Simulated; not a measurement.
# Ce2Cu4Si2C2, r2SCAN: a self-consistent calculation at fixed positions

Program: an electronic-structure code (development build), plane waves with its own PAW datasets. The cell is a known structure type with other elements put in, at an estimated volume. It was generated, and needn't be a real material.

## Input

Lengths are in Å, energies in eV and positions fractional. Keys for the starting density, mixing and convergence are left out.

```yaml
crystal:
  lattice:
    - [3.84856556, 0.0, 0.0]
    - [1.92428328, -5.56132753, 0.0]
    - [0.0, 0.0, -7.19169267]
  atoms:
    - { symbol: Ce, position: [0.04809, 0.90382, 0.75] }
    - { symbol: Ce, position: [0.95191, 0.09618, 0.25] }
    - { symbol: Cu, position: [0.66488, 0.67024, 0.44238] }
    - { symbol: Cu, position: [0.33512, 0.32976, 0.94238] }
    - { symbol: Cu, position: [0.33512, 0.32976, 0.55762] }
    - { symbol: Cu, position: [0.66488, 0.67024, 0.05762] }
    - { symbol: Si, position: [0.76927, 0.46146, 0.75] }
    - { symbol: Si, position: [0.23073, 0.53854, 0.25] }
    - { symbol: C, position: [0.5, 0.0, 0.0] }
    - { symbol: C, position: [0.5, 0.0, 0.5] }
kpoints:
  mp_grid: { grid: [5, 3, 3], shift: [0.5, 0.0, 0.0] }
magnetization:
  spin_polarized: true
scf:
  occupations: { method: fermi_dirac, width: 0.0314 }
hamiltonian:
  pseudopotentials: { kind: paw }
  xc: r2scan
basis:
  ecutwfc: 500
```

## Result

- Free energy: -41487.2296 eV per cell, -4148.7230 eV per atom (its zero depends on the PAW datasets)
- Energy extrapolated to zero smearing: -41487.2174 eV per cell
- Valence electrons: 116
- k-points at the start of the run: 23 (the crystal's symmetry wasn't imposed)
- Spin: collinear, with every site's spin moment under 0.01 μB

Electrons near each atom are the smooth valence density's integral over a sphere (radii in Å: Ce 1.40, Cu 1.40, Si 1.40, C 1.06). The spheres may overlap, only waves up to 11 Å⁻¹ are summed, and the values aren't ionic charges.

| Atom | Electrons |
|---|---|
| Ce 1 | 9.31 |
| Ce 2 | 9.31 |
| Cu 3 | 18.95 |
| Cu 4 | 18.95 |
| Cu 5 | 18.95 |
| Cu 6 | 18.95 |
| Si 7 | 3.44 |
| Si 8 | 3.44 |
| C 9 | 3.76 |
| C 10 | 3.76 |

Long-wave Fourier components of the smooth valence density, as its integral over the cell times exp(-iG·r), in electrons:

| h k l | d, Å | Re | Im |
|---|---|---|---|
| 0 1 0 | 5.561 | -17.4 | 0.00 |
| 0 1 1 | 4.399 | 13.3 | 0.00 |
| 0 1 -1 | 4.399 | -13.3 | 0.00 |
| 1 1 0 | 3.637 | -25.9 | 0.00 |
| 1 0 0 | 3.637 | -25.9 | 0.00 |
| 0 0 2 | 3.596 | 37.4 | 0.00 |
| 1 1 1 | 3.246 | -18.7 | 0.00 |
| 1 1 -1 | 3.246 | 18.7 | 0.00 |
| 1 0 1 | 3.246 | 18.7 | 0.00 |
| 1 0 -1 | 3.246 | -18.7 | 0.00 |
| 0 1 2 | 3.020 | -21.6 | 0.00 |
| 0 1 -2 | 3.020 | -21.6 | 0.00 |
| 0 2 0 | 2.781 | -21.6 | 0.00 |
| 1 2 0 | 2.670 | 54.7 | 0.00 |

This state isn't known to be the ground state. An open f shell has many self-consistent states, and a run often ends in a higher one.
